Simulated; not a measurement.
# P4Li2Nb2, PBE: a self-consistent calculation at fixed positions

Program: an electronic-structure code (development build), plane waves with its own PAW datasets. The cell is a known structure type with other elements put in, at an estimated volume. It was generated, and needn't be a real material.

## Input

Lengths are in Å, energies in eV and positions fractional. Keys for the starting density, mixing and convergence are left out.

```yaml
crystal:
  lattice:
    - [1.593471, 2.759972, 0.0]
    - [-1.593471, 2.759972, 0.0]
    - [0.0, 0.0, 12.342105]
  atoms:
    - { symbol: P, position: [0.3333, 0.3334, 0.128] }
    - { symbol: P, position: [0.6666, 0.6667, 0.628] }
    - { symbol: P, position: [0.3333, 0.3334, 0.372] }
    - { symbol: P, position: [0.6667, 0.6667, 0.872] }
    - { symbol: Li, position: [0.0, 0.0, 0.0] }
    - { symbol: Li, position: [0.0, 0.0, 0.5] }
    - { symbol: Nb, position: [0.0, 0.0, 0.25], spin: 1, spin_axis: [-0.10082, -0.96828, -0.22864] }
    - { symbol: Nb, position: [0.0, 0.0, 0.75], spin: 1, spin_axis: [0.46199, -0.86996, 0.17243] }
kpoints:
  mp_grid: { grid: [6, 6, 2], shift: [0.0, 0.0, 0.5] }
magnetization:
  noncollinear: true
  spin_orbit: false
scf:
  occupations: { method: gaussian, width: 0.0139 }
hamiltonian:
  pseudopotentials: { kind: paw }
  xc: pbe
basis:
  ecutwfc: 420
```

## Result

- Free energy: -12539.3842 eV per cell, -1567.4230 eV per atom (its zero depends on the PAW datasets)
- Energy extrapolated to zero smearing: -12539.3842 eV per cell
- Valence electrons: 52
- k-points at the start of the run: 21
- Spin: spinor wavefunctions
- Total spin moment of the cell: about (0.1, -0.3, 0.0) μB

Electrons near each atom are the smooth valence density's integral over a sphere (radii in Å: P 1.39, Li 1.40, Nb 1.40). The spheres may overlap, only waves up to 11 Å⁻¹ are summed, and the values aren't ionic charges. The spin moments are the program's own, under a smooth weight round each atom that overlaps its neighbours', so an atom can show some of a neighbour's spin and they needn't add up to the total.

| Atom | Electrons | Spin moment (x, y, z), μB |
|---|---|---|
| P 1 | 4.97 | 0.00, -0.02, 0.00 |
| P 2 | 4.97 | 0.00, -0.02, 0.00 |
| P 3 | 4.97 | 0.00, -0.02, 0.00 |
| P 4 | 4.97 | 0.00, -0.02, 0.00 |
| Li 5 | 3.38 | 0.00, -0.01, 0.00 |
| Li 6 | 3.38 | 0.00, -0.01, 0.00 |
| Nb 7 | 12.09 | 0.01, -0.07, 0.00 |
| Nb 8 | 12.09 | 0.01, -0.07, 0.00 |

Long-wave Fourier components of the smooth valence density, as its integral over the cell times exp(-iG·r), in electrons:

| h k l | d, Å | Re | Im |
|---|---|---|---|
| 0 0 2 | 6.171 | -17.3 | 0.00 |
| 0 0 4 | 3.086 | 10.2 | 0.00 |
| 0 1 0 | 2.760 | 13.1 | 0.00 |
| 1 0 0 | 2.760 | 13.1 | 0.00 |
| 1 1 0 | 2.760 | 13.1 | 0.00 |
| 0 1 1 | 2.693 | -3.50 | 0.00 |
| 0 1 -1 | 2.693 | 3.50 | 0.00 |
| 1 0 1 | 2.693 | -3.50 | 0.00 |
| 1 0 -1 | 2.693 | 3.50 | 0.00 |
| 1 1 1 | 2.693 | 3.50 | 0.00 |
| 1 1 -1 | 2.693 | -3.50 | 0.00 |
| 0 1 2 | 2.519 | -7.46 | 0.00 |
| 0 1 -2 | 2.519 | -7.46 | 0.00 |
| 1 0 2 | 2.519 | -7.46 | 0.00 |

This state isn't known to be the ground state.
